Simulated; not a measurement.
# Fe2F4, PBE +U: a self-consistent calculation at fixed positions

Program: an electronic-structure code (development build), plane waves with its own PAW datasets. The cell is a known structure type with other elements put in, at an estimated volume. It was generated, and needn't be a real material.

## Input

Lengths are in Å, energies in eV and positions fractional. Keys for the starting density, mixing and convergence are left out.

```yaml
crystal:
  lattice:
    - [4.99369876, 0.0, 0.0]
    - [0.0, 4.99369876, 0.0]
    - [0.0, 0.0, 3.28261625]
  atoms:
    - { symbol: Fe, position: [0.0, 0.0, 0.0], spin: 4.0 }
    - { symbol: Fe, position: [0.5, 0.5, 0.5], spin: -4.0 }
    - { symbol: F, position: [0.304, 0.304, 0.0] }
    - { symbol: F, position: [0.696, 0.696, 0.0] }
    - { symbol: F, position: [0.804, 0.196, 0.5] }
    - { symbol: F, position: [0.196, 0.804, 0.5] }
kpoints:
  mp_grid: { grid: [4, 4, 6], shift: [0.0, 0.0, 0.0] }
magnetization:
  spin_polarized: true
scf:
  occupations: { method: fermi_dirac, width: 0.0556 }
hamiltonian:
  pseudopotentials: { kind: paw }
  xc: pbe
  hubbard:
    projectors: all-electron-ortho-atomic
    sites: [{ species: Fe, l: d, u_eff: 3.56 }]
basis:
  ecutwfc: 420
```

## Result

- Free energy: -12193.6730 eV per cell, -2032.2788 eV per atom (its zero depends on the PAW datasets)
- Energy extrapolated to zero smearing: -12193.6730 eV per cell
- Valence electrons: 60
- k-points at the start of the run: 28
- Spin: collinear
- Total spin moment of the cell: about 0.0 μB

Electrons near each atom are the smooth valence density's integral over a sphere (radii in Å: Fe 1.40, F 0.96). The spheres may overlap, only waves up to 11 Å⁻¹ are summed, and the values aren't ionic charges. The spin moments are the program's own, from other spheres that don't overlap.

| Atom | Electrons | Spin moment, μB |
|---|---|---|
| Fe 1 | 15.01 | 3.52 |
| Fe 2 | 15.01 | -3.52 |
| F 3 | 6.71 | -0.01 |
| F 4 | 6.71 | -0.01 |
| F 5 | 6.71 | 0.01 |
| F 6 | 6.71 | 0.01 |

Long-wave Fourier components of the smooth valence density, as its integral over the cell times exp(-iG·r), in electrons:

| h k l | d, Å | Re | Im |
|---|---|---|---|
| 1 1 0 | 3.531 | 26.9 | 0.00 |
| 1 -1 0 | 3.531 | 26.9 | 0.00 |
| 0 1 1 | 2.743 | 14.5 | 0.00 |
| 0 1 -1 | 2.743 | 14.5 | 0.00 |
| 1 0 1 | 2.743 | 14.5 | 0.00 |
| 1 0 -1 | 2.743 | 14.5 | 0.00 |
| 0 2 0 | 2.497 | 5.09 | 0.00 |
| 2 0 0 | 2.497 | 5.09 | 0.00 |
| 1 1 1 | 2.404 | -16.8 | 0.00 |
| 1 1 -1 | 2.404 | -16.8 | 0.00 |
| 1 -1 1 | 2.404 | 16.8 | 0.00 |
| 1 -1 -1 | 2.404 | 16.8 | 0.00 |
| 1 2 0 | 2.233 | 10.8 | 0.00 |
| 1 -2 0 | 2.233 | -10.8 | 0.00 |

This state isn't known to be the ground state.
